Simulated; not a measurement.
# BiBa2Sb2, PBE: a self-consistent calculation at fixed positions

Program: an electronic-structure code (development build), plane waves with its own PAW datasets. The cell is strained, with displaced atoms. It was generated, and needn't be a real material.

## Input

Lengths are in Å, energies in eV and positions fractional. Keys for the starting density, mixing and convergence are left out.

```yaml
crystal:
  lattice:
    - [-2.325394, 3.77799, 4.857941]
    - [4.742675, 0.014733, 0.033134]
    - [2.348978, 3.831176, -4.887802]
  atoms:
    - { symbol: Bi, position: [0.003686, 0.003603, 0.982017] }
    - { symbol: Ba, position: [0.717483, 0.226891, 0.277872] }
    - { symbol: Ba, position: [0.275206, 0.780646, 0.700737] }
    - { symbol: Sb, position: [0.683843, 0.488788, 0.721171] }
    - { symbol: Sb, position: [0.325047, 0.49392, 0.306443] }
kpoints:
  mp_grid: { grid: [3, 4, 3], shift: [0.0, 0.0, 0.5] }
magnetization:
  spin_polarized: false
scf:
  occupations: { method: fermi_dirac }
  lower_state_search: "off"
hamiltonian:
  pseudopotentials: { kind: paw }
  xc: pbe
basis:
  ecutwfc: 420
```

## Result

- Free energy: -37268.5699 eV per cell, -7453.7140 eV per atom (its zero depends on the PAW datasets)
- Energy extrapolated to zero smearing: -37268.5219 eV per cell
- Valence electrons: 65
- k-points at the start of the run: 19
- Spin: not polarised

Electrons near each atom are the smooth valence density's integral over a sphere (radii in Å: Bi 1.40, Ba 1.40, Sb 1.40). The spheres may overlap, only waves up to 11 Å⁻¹ are summed, and the values aren't ionic charges.

| Atom | Electrons |
|---|---|
| Bi 1 | 12.81 |
| Ba 2 | 7.39 |
| Ba 3 | 7.40 |
| Sb 4 | 13.15 |
| Sb 5 | 13.15 |

Long-wave Fourier components of the smooth valence density, as its integral over the cell times exp(-iG·r), in electrons:

| h k l | d, Å | Re | Im |
|---|---|---|---|
| 0 0 1 | 6.028 | 2.16 | 1.75 |
| 1 0 0 | 5.982 | -1.23 | -0.07 |
| 1 0 -1 | 4.889 | 23.4 | 0.35 |
| 0 1 0 | 4.291 | -10.1 | -1.53 |
| 1 -1 -1 | 4.244 | -8.90 | -1.37 |
| 0 1 1 | 4.036 | 5.97 | 0.28 |
| 1 -1 0 | 4.013 | 8.93 | -1.23 |
| 1 0 1 | 3.804 | 3.55 | 3.66 |
| 0 1 -1 | 3.127 | 19.4 | -1.06 |
| 1 1 0 | 3.124 | 23.2 | -0.17 |
| 1 -1 -2 | 3.101 | 16.2 | -2.19 |
| 2 -1 -1 | 3.078 | 24.7 | -1.34 |
| 0 0 2 | 3.014 | -13.5 | 3.61 |
| 1 0 -2 | 3.005 | 10.1 | -2.58 |

This state isn't known to be the ground state.
